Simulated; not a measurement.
# F2Co2Se2Ni2, r2SCAN +U with spin-orbit coupling: a self-consistent calculation at fixed positions

Program: an electronic-structure code (development build), plane waves with its own PAW datasets. The cell is a known structure type with other elements put in, at an estimated volume. It was generated, and needn't be a real material.

## Input

Lengths are in Å, energies in eV and positions fractional. Keys for the starting density, mixing and convergence are left out.

```yaml
crystal:
  lattice:
    - [3.642834, 0.0, 0.0]
    - [0.0, 3.642834, 0.0]
    - [0.0, 0.0, 7.927624]
  atoms:
    - { symbol: F, position: [0.25, 0.75, 0.5] }
    - { symbol: F, position: [0.75, 0.25, 0.5] }
    - { symbol: Co, position: [0.25, 0.25, 0.1601], spin: 3, spin_axis: [1.0, 0.0, 0.0] }
    - { symbol: Co, position: [0.75, 0.75, 0.8399], spin: 3, spin_axis: [1.0, 0.0, 0.0] }
    - { symbol: Se, position: [0.25, 0.25, 0.6708] }
    - { symbol: Se, position: [0.75, 0.75, 0.3292] }
    - { symbol: Ni, position: [0.25, 0.75, 0.0], spin: 2, spin_axis: [1.0, 0.0, 0.0] }
    - { symbol: Ni, position: [0.75, 0.25, 0.0], spin: 2, spin_axis: [1.0, 0.0, 0.0] }
kpoints:
  mp_grid: { grid: [5, 5, 3], shift: [0.0, 0.0, 0.5] }
magnetization:
  noncollinear: true
  spin_orbit: true
scf:
  occupations: { method: fermi_dirac }
hamiltonian:
  pseudopotentials: { kind: paw_fr }
  xc: r2scan
  hubbard:
    projectors: all-electron-ortho-atomic
    sites: [{ species: Ni, l: d, u_eff: 4.13 }]
basis:
  ecutwfc: 500
```

## Result

- Free energy: -34505.0587 eV per cell, -4313.1323 eV per atom (its zero depends on the PAW datasets)
- Energy extrapolated to zero smearing: -34504.9696 eV per cell
- Valence electrons: 116
- k-points at the start of the run: 75 (the crystal's symmetry wasn't imposed)
- Spin: spinor wavefunctions
- Total spin moment of the cell: about (5.3, 0.0, 0.0) μB

Electrons near each atom are the smooth valence density's integral over a sphere (radii in Å: F 0.96, Co 1.39, Se 1.40, Ni 1.38). The spheres may overlap, only waves up to 11 Å⁻¹ are summed, and the values aren't ionic charges. The spin moments are the program's own, under a smooth weight round each atom that overlaps its neighbours', so an atom can show some of a neighbour's spin and they needn't add up to the total.

| Atom | Electrons | Spin moment (x, y, z), μB |
|---|---|---|
| F 1 | 6.72 | -0.08, 0.00, 0.00 |
| F 2 | 6.72 | -0.08, 0.00, 0.00 |
| Co 3 | 16.77 | 1.88, 0.00, 0.00 |
| Co 4 | 16.72 | 2.05, 0.00, 0.00 |
| Se 5 | 14.76 | -0.12, 0.00, 0.00 |
| Se 6 | 14.75 | -0.14, 0.00, 0.00 |
| Ni 7 | 18.16 | 0.94, 0.00, 0.00 |
| Ni 8 | 18.16 | 0.94, 0.00, 0.00 |

Eigenvalues of the Hubbard occupation matrices (spin and orbital together):

- Ni 7 3d: 0.33 0.81 0.92 0.93 0.95 0.97 0.97 0.98 0.98 0.99
- Ni 8 3d: 0.33 0.81 0.92 0.93 0.95 0.97 0.97 0.98 0.98 0.99

Long-wave Fourier components of the smooth valence density, as its integral over the cell times exp(-iG·r), in electrons:

| h k l | d, Å | Re | Im |
|---|---|---|---|
| 0 0 1 | 7.928 | 23.9 | -0.01 |
| 0 0 2 | 3.964 | 16.9 | -0.01 |
| 0 1 0 | 3.643 | 0.00 | -0.03 |
| 1 0 0 | 3.643 | 0.00 | -0.03 |
| 0 1 1 | 3.310 | -1.98 | 0.00 |
| 0 1 -1 | 3.310 | 1.98 | 0.00 |
| 1 0 1 | 3.310 | -1.98 | 0.00 |
| 1 0 -1 | 3.310 | 1.98 | 0.00 |
| 0 1 2 | 2.682 | -38.1 | 0.02 |
| 0 1 -2 | 2.682 | 38.1 | 0.02 |
| 1 0 2 | 2.682 | -38.1 | 0.02 |
| 1 0 -2 | 2.682 | 38.1 | 0.02 |
| 0 0 3 | 2.643 | 11.9 | 0.01 |
| 1 1 0 | 2.576 | -7.11 | 0.00 |

This state isn't known to be the ground state.
